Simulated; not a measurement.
# Ga3Ta, r2SCAN: a self-consistent calculation at fixed positions

Program: an electronic-structure code (development build), plane waves with its own PAW datasets. The cell matches entry 1522508 of the Crystallography Open Database, at 0.986 times its volume per atom.

## Input

Lengths are in Å, energies in eV and positions fractional. Keys for the starting density, mixing and convergence are left out.

```yaml
crystal:
  lattice:
    - [-1.88633897, 1.88633897, 4.44957002]
    - [1.88633897, -1.88633897, 4.44957002]
    - [1.88633897, 1.88633897, -4.44957002]
  atoms:
    - { symbol: Ga, position: [0.5, 0.5, 0.0] }
    - { symbol: Ta, position: [0.0, 0.0, 0.0] }
    - { symbol: Ga, position: [0.75, 0.25, 0.5] }
    - { symbol: Ga, position: [0.25, 0.75, 0.5] }
kpoints:
  mp_grid: { grid: [5, 5, 7], shift: [0.5, 0.5, 0.0] }
magnetization:
  spin_polarized: false
scf:
  occupations: { method: fermi_dirac }
  lower_state_search: "off"
hamiltonian:
  pseudopotentials: { kind: paw }
  xc: r2scan
basis:
  ecutwfc: 500
```

## Result

- Free energy: -21315.9135 eV per cell, -5328.9784 eV per atom (its zero depends on the PAW datasets)
- Energy extrapolated to zero smearing: -21315.8997 eV per cell
- Valence electrons: 52
- k-points at the start of the run: 54
- Spin: not polarised

Electrons near each atom are the smooth valence density's integral over a sphere (radii in Å: Ga 1.40, Ta 1.40). The spheres may overlap, only waves up to 11 Å⁻¹ are summed, and the values aren't ionic charges.

| Atom | Electrons |
|---|---|
| Ga 1 | 12.33 |
| Ta 2 | 11.21 |
| Ga 3 | 12.23 |
| Ga 4 | 12.23 |

Long-wave Fourier components of the smooth valence density, as its integral over the cell times exp(-iG·r), in electrons:

| h k l | d, Å | Re | Im |
|---|---|---|---|
| 1 1 -1 | 4.450 | -1.48 | 0.00 |
| 0 1 0 | 3.473 | -2.08 | 0.00 |
| 0 1 -1 | 3.473 | -2.08 | 0.00 |
| 1 0 0 | 3.473 | -2.08 | 0.00 |
| 1 0 -1 | 3.473 | -2.08 | 0.00 |
| 0 0 1 | 2.668 | -2.87 | 0.00 |
| 1 -1 0 | 2.668 | -2.88 | 0.00 |
| 1 2 -2 | 2.332 | -3.31 | 0.00 |
| 1 2 -1 | 2.332 | -3.31 | 0.00 |
| 2 1 -2 | 2.332 | -3.31 | 0.00 |
| 2 1 -1 | 2.332 | -3.31 | 0.00 |
| 0 2 -1 | 2.288 | 27.4 | 0.00 |
| 1 1 0 | 2.288 | 27.4 | 0.00 |
| 1 1 -2 | 2.288 | 27.4 | 0.00 |

This state isn't known to be the ground state.
